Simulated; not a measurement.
# Pt3S4Rb2, r2SCAN: a self-consistent calculation at fixed positions

Program: an electronic-structure code (development build), plane waves with its own PAW datasets. The cell is a known structure type with other elements put in, then strained and with its atoms displaced. It was generated, and needn't be a real material.

## Input

Lengths are in Å, energies in eV and positions fractional. Keys for the starting density, mixing and convergence are left out.

```yaml
crystal:
  lattice:
    - [-5.23126, 0.110547, 3.224066]
    - [5.210415, 0.002331, 3.188641]
    - [-0.078182, 6.950103, 3.326474]
  atoms:
    - { symbol: Pt, position: [0.990026, 0.987282, 0.007522] }
    - { symbol: S, position: [0.729349, 0.062978, 0.223471] }
    - { symbol: S, position: [0.274802, 0.94674, 0.769373] }
    - { symbol: S, position: [0.951361, 0.280364, 0.76812] }
    - { symbol: S, position: [0.054628, 0.715736, 0.229305] }
    - { symbol: Pt, position: [0.011703, 0.507824, 0.995785] }
    - { symbol: Pt, position: [0.49295, 0.000719, 0.994733] }
    - { symbol: Rb, position: [0.655291, 0.654336, 0.684314] }
    - { symbol: Rb, position: [0.336594, 0.338956, 0.316052] }
kpoints:
  mp_grid: { grid: [4, 4, 3], shift: [0.0, 0.0, 0.0] }
magnetization:
  spin_polarized: false
scf:
  occupations: { method: tetrahedron }
  lower_state_search: "off"
hamiltonian:
  pseudopotentials: { kind: paw }
  xc: r2scan
basis:
  ecutwfc: 500
```

## Result

- Free energy: -47796.8593 eV per cell, -5310.7621 eV per atom (its zero depends on the PAW datasets)
- Valence electrons: 96
- k-points at the start of the run: 26
- Spin: not polarised

Electrons near each atom are the smooth valence density's integral over a sphere (radii in Å: Pt 1.40, S 1.32, Rb 1.40). The spheres may overlap, only waves up to 11 Å⁻¹ are summed, and the values aren't ionic charges.

| Atom | Electrons |
|---|---|
| Pt 1 | 17.26 |
| S 2 | 5.49 |
| S 3 | 5.51 |
| S 4 | 5.41 |
| S 5 | 5.50 |
| Pt 6 | 17.12 |
| Pt 7 | 17.06 |
| Rb 8 | 7.45 |
| Rb 9 | 7.45 |

Long-wave Fourier components of the smooth valence density, as the integral over the cell of the density times exp(-iG·r), in electrons:

| h k l | d, Å | Re | Im |
|---|---|---|---|
| 0 0 1 | 6.889 | 45.5 | 0.26 |
| 1 -1 0 | 5.220 | -11.0 | -0.49 |
| 1 0 1 | 5.162 | 14.6 | -1.70 |
| 0 1 1 | 5.100 | 14.4 | 1.30 |
| 0 1 0 | 5.033 | 14.3 | 1.41 |
| 1 0 0 | 5.021 | 15.0 | -1.14 |
| 1 -1 1 | 4.201 | -19.0 | -1.66 |
| 1 -1 -1 | 4.121 | -19.1 | 0.65 |
| 1 0 2 | 3.591 | 18.6 | -1.72 |
| 0 1 2 | 3.545 | 18.4 | 0.71 |
| 0 1 -1 | 3.479 | 18.4 | 2.07 |
| 1 0 -1 | 3.451 | 17.9 | 0.40 |
| 0 0 2 | 3.445 | 17.5 | -0.08 |
| 1 1 1 | 3.205 | 8.93 | 1.66 |

This state isn't known to be the ground state.
